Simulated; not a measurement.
# I2Zn2O8H2B, a composed functional: a self-consistent calculation at fixed positions

Program: an electronic-structure code (development build), plane waves with its own PAW datasets. The cell is a crystal's, with a point defect. It was generated, and needn't be a real material.

## Input

Lengths are in Å, energies in eV and positions fractional. Keys for the starting density, mixing and convergence are left out.

```yaml
crystal:
  lattice:
    - [4.694419, -0.002289, -0.059515]
    - [2.34996, -5.6959, -0.001625]
    - [0.082673, 0.031692, -6.473742]
  atoms:
    - { symbol: I, position: [0.773524, 0.380769, 0.637462] }
    - { symbol: I, position: [0.160553, 0.612165, 0.15819] }
    - { symbol: Zn, position: [0.473676, 0.98577, 0.890978] }
    - { symbol: Zn, position: [0.445287, 0.011659, 0.405569] }
    - { symbol: O, position: [0.688056, 0.104818, 0.646077] }
    - { symbol: O, position: [0.83276, 0.86491, 0.139365] }
    - { symbol: O, position: [0.051904, 0.298723, 0.429947] }
    - { symbol: O, position: [0.35449, 0.693243, 0.926] }
    - { symbol: O, position: [0.593962, 0.325267, 0.432011] }
    - { symbol: O, position: [0.927946, 0.680179, 0.928425] }
    - { symbol: O, position: [0.194576, 0.17087, 0.149183] }
    - { symbol: O, position: [0.362329, 0.826729, 0.650622] }
    - { symbol: H, position: [0.03503, 0.336521, 0.132219] }
    - { symbol: H, position: [0.350568, 0.685914, 0.627896] }
    - { symbol: B, position: [0.98282, 0.814561, 0.672412] }
kpoints:
  mp_grid: { grid: [4, 3, 3], shift: [0.5, 0.0, 0.5] }
magnetization:
  spin_polarized: false
scf:
  occupations: { method: fermi_dirac }
  lower_state_search: "off"
hamiltonian:
  pseudopotentials: { kind: paw }
  xc: { exchange: slater, correlation: vwn5 }
basis:
  ecutwfc: 420
```

## Result

- Free energy: -25802.6571 eV per cell, -1720.1771 eV per atom (its zero depends on the PAW datasets)
- Energy extrapolated to zero smearing: -25802.5631 eV per cell
- Valence electrons: 111
- k-points at the start of the run: 18
- Spin: not polarised

Electrons near each atom are the smooth valence density's integral over a sphere (radii in Å: I 1.40, Zn 1.40, O 0.95, H 0.66, B 1.15). The spheres may overlap, only waves up to 11 Å⁻¹ are summed, and the values aren't ionic charges.

| Atom | Electrons |
|---|---|
| I 1 | 16.50 |
| I 2 | 16.29 |
| Zn 3 | 11.41 |
| Zn 4 | 11.38 |
| O 5 | 5.75 |
| O 6 | 5.81 |
| O 7 | 5.80 |
| O 8 | 5.72 |
| O 9 | 5.88 |
| O 10 | 5.78 |
| O 11 | 5.74 |
| O 12 | 5.91 |
| H 13 | 0.96 |
| H 14 | 1.28 |
| B 15 | 2.43 |

Long-wave Fourier components of the smooth valence density, as its integral over the cell times exp(-iG·r), in electrons:

| h k l | d, Å | Re | Im |
|---|---|---|---|
| 0 0 1 | 6.472 | -3.17 | 2.01 |
| 0 1 0 | 5.694 | 4.75 | 2.58 |
| 1 1 0 | 4.341 | -8.68 | -0.68 |
| 1 0 0 | 4.338 | -7.00 | -3.86 |
| 0 1 -1 | 4.296 | 0.00 | 23.1 |
| 0 1 1 | 4.255 | -0.66 | 28.6 |
| 1 0 1 | 3.650 | -8.67 | -25.3 |
| 1 1 1 | 3.639 | 5.41 | 24.9 |
| 1 1 -1 | 3.573 | -23.2 | 4.68 |
| 1 0 -1 | 3.558 | 25.4 | -3.07 |
| 0 0 2 | 3.236 | 5.16 | -8.96 |
| 1 2 0 | 2.953 | -38.1 | -2.94 |
| 1 -1 0 | 2.950 | -34.8 | -4.39 |
| 0 2 0 | 2.847 | 0.79 | 0.93 |

This state isn't known to be the ground state.
